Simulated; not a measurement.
# Cr6Si2, a composed functional: a self-consistent calculation at fixed positions

Program: an electronic-structure code (development build), plane waves with its own PAW datasets. The cell is a known structure type with other elements put in, at an estimated volume. It was generated, and needn't be a real material.

## Input

Lengths are in Å, energies in eV and positions fractional. Keys for the starting density, mixing and convergence are left out.

```yaml
crystal:
  lattice:
    - [4.570348, 0.0, 0.0]
    - [0.0, 4.570348, 0.0]
    - [0.0, 0.0, 4.570348]
  atoms:
    - { symbol: Cr, position: [0.25, 0.0, 0.5] }
    - { symbol: Cr, position: [0.5, 0.75, 0.0] }
    - { symbol: Cr, position: [0.75, 0.0, 0.5] }
    - { symbol: Cr, position: [0.5, 0.25, 0.0] }
    - { symbol: Cr, position: [0.0, 0.5, 0.75] }
    - { symbol: Cr, position: [0.0, 0.5, 0.25] }
    - { symbol: Si, position: [0.0, 0.0, 0.0] }
    - { symbol: Si, position: [0.5, 0.5, 0.5] }
kpoints:
  mp_grid: { grid: [2, 2, 2], shift: [0, 0, 0] }
magnetization:
  spin_polarized: false
scf:
  occupations: { method: fermi_dirac }
hamiltonian:
  pseudopotentials: { kind: paw }
  xc: { preset: r2scan0, exx: 0.236 }
basis:
  ecutwfc: 500
```

## Result

The hybrid ran on the mesh above. Its free energy and density were then corrected to a 4×4×4 mesh, by adding the change that an r2SCAN run showed between the two meshes.

- Free energy: -21558.4773 eV per cell, -2694.8097 eV per atom (its zero depends on the PAW datasets)
- Valence electrons: 92
- k-points at the start of the run: 4
- Spin: not polarised

Electrons near each atom are the smooth valence density's integral over a sphere (radii in Å: Cr 1.40, Si 1.40). The spheres may overlap, only waves up to 11 Å⁻¹ are summed, and the values aren't ionic charges.

| Atom | Electrons |
|---|---|
| Cr 1 | 13.94 |
| Cr 2 | 13.94 |
| Cr 3 | 13.94 |
| Cr 4 | 13.94 |
| Cr 5 | 13.94 |
| Cr 6 | 13.94 |
| Si 7 | 3.94 |
| Si 8 | 3.94 |

Long-wave Fourier components of the smooth valence density, as its integral over the cell times exp(-iG·r), in electrons:

| h k l | d, Å | Re | Im |
|---|---|---|---|
| 0 1 1 | 3.232 | -17.1 | 0.00 |
| 0 1 -1 | 3.232 | -17.1 | 0.00 |
| 1 0 1 | 3.232 | -17.1 | 0.00 |
| 1 0 -1 | 3.232 | -17.1 | 0.00 |
| 1 1 0 | 3.232 | -17.1 | 0.00 |
| 1 -1 0 | 3.232 | -17.1 | 0.00 |
| 0 0 2 | 2.285 | 15.7 | 0.00 |
| 0 2 0 | 2.285 | 15.7 | 0.00 |
| 2 0 0 | 2.285 | 15.7 | 0.00 |
| 0 1 2 | 2.044 | 26.6 | 0.00 |
| 0 1 -2 | 2.044 | 26.6 | 0.00 |
| 0 2 1 | 2.044 | -26.6 | 0.00 |
| 0 2 -1 | 2.044 | -26.6 | 0.00 |
| 1 0 2 | 2.044 | -26.6 | 0.00 |

This state isn't known to be the ground state.
